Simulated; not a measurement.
# O6TlCs3, PBE: a self-consistent calculation at fixed positions

Program: an electronic-structure code (development build), plane waves with its own PAW datasets. The cell is a known structure type with other elements put in, then strained and with its atoms displaced. It was generated, and needn't be a real material.

## Input

Lengths are in Å, energies in eV and positions fractional. Keys for the starting density, mixing and convergence are left out.

```yaml
crystal:
  lattice:
    - [0.106213, 6.634795, -0.077121]
    - [6.426012, 0.106213, 0.084247]
    - [3.206308, 3.42525, -4.498607]
  atoms:
    - { symbol: O, position: [0.05339, 0.28432, 0.958134] }
    - { symbol: O, position: [0.270684, 0.998752, 0.028848] }
    - { symbol: O, position: [0.035333, 0.724505, 0.983524] }
    - { symbol: O, position: [0.713757, 0.999576, 0.997226] }
    - { symbol: Tl, position: [0.017002, 0.022494, 0.959081] }
    - { symbol: O, position: [0.211375, 0.183294, 0.598877] }
    - { symbol: O, position: [0.771142, 0.79705, 0.444911] }
    - { symbol: Cs, position: [0.518674, 0.5269, 0.988763] }
    - { symbol: Cs, position: [0.757857, 0.254147, 0.506402] }
    - { symbol: Cs, position: [0.262293, 0.77567, 0.483166] }
kpoints:
  mp_grid: { grid: [4, 4, 4], shift: [0.0, 0.0, 0.0] }
magnetization:
  spin_polarized: false
scf:
  occupations: { method: fermi_dirac }
  lower_state_search: "off"
hamiltonian:
  pseudopotentials: { kind: paw }
  xc: pbe
basis:
  ecutwfc: 420
```

## Result

- Free energy: -31841.3803 eV per cell, -3184.1380 eV per atom (its zero depends on the PAW datasets)
- Energy extrapolated to zero smearing: -31841.2365 eV per cell
- Valence electrons: 76
- k-points at the start of the run: 36
- Spin: not polarised

Electrons near each atom are the smooth valence density's integral over a sphere (radii in Å: O 0.95, Tl 1.40, Cs 1.40). The spheres may overlap, only waves up to 11 Å⁻¹ are summed, and the values aren't ionic charges.

| Atom | Electrons |
|---|---|
| O 1 | 5.75 |
| O 2 | 5.51 |
| O 3 | 5.62 |
| O 4 | 5.60 |
| Tl 5 | 13.89 |
| O 6 | 5.92 |
| O 7 | 5.45 |
| Cs 8 | 6.73 |
| Cs 9 | 6.74 |
| Cs 10 | 6.75 |

Long-wave Fourier components of the smooth valence density, as its integral over the cell times exp(-iG·r), in electrons:

| h k l | d, Å | Re | Im |
|---|---|---|---|
| 1 0 1 | 5.402 | 14.4 | 0.60 |
| 0 1 0 | 5.295 | 17.7 | -0.09 |
| 1 0 0 | 5.277 | 14.5 | -3.34 |
| 0 1 1 | 5.162 | 15.1 | 0.61 |
| 1 1 1 | 4.691 | 9.89 | 0.38 |
| 1 -1 0 | 4.539 | 11.1 | 0.49 |
| 0 0 1 | 4.500 | 15.1 | 4.71 |
| 2 0 1 | 3.315 | 27.8 | -4.81 |
| 1 -1 1 | 3.254 | 5.26 | 4.26 |
| 1 1 0 | 3.251 | 5.34 | -4.11 |
| 1 1 2 | 3.244 | 4.54 | 2.45 |
| 0 2 1 | 3.211 | 26.5 | -4.03 |
| 1 -1 -1 | 3.140 | 6.66 | -2.59 |
| 2 1 2 | 2.842 | -2.64 | 2.18 |

This state isn't known to be the ground state.
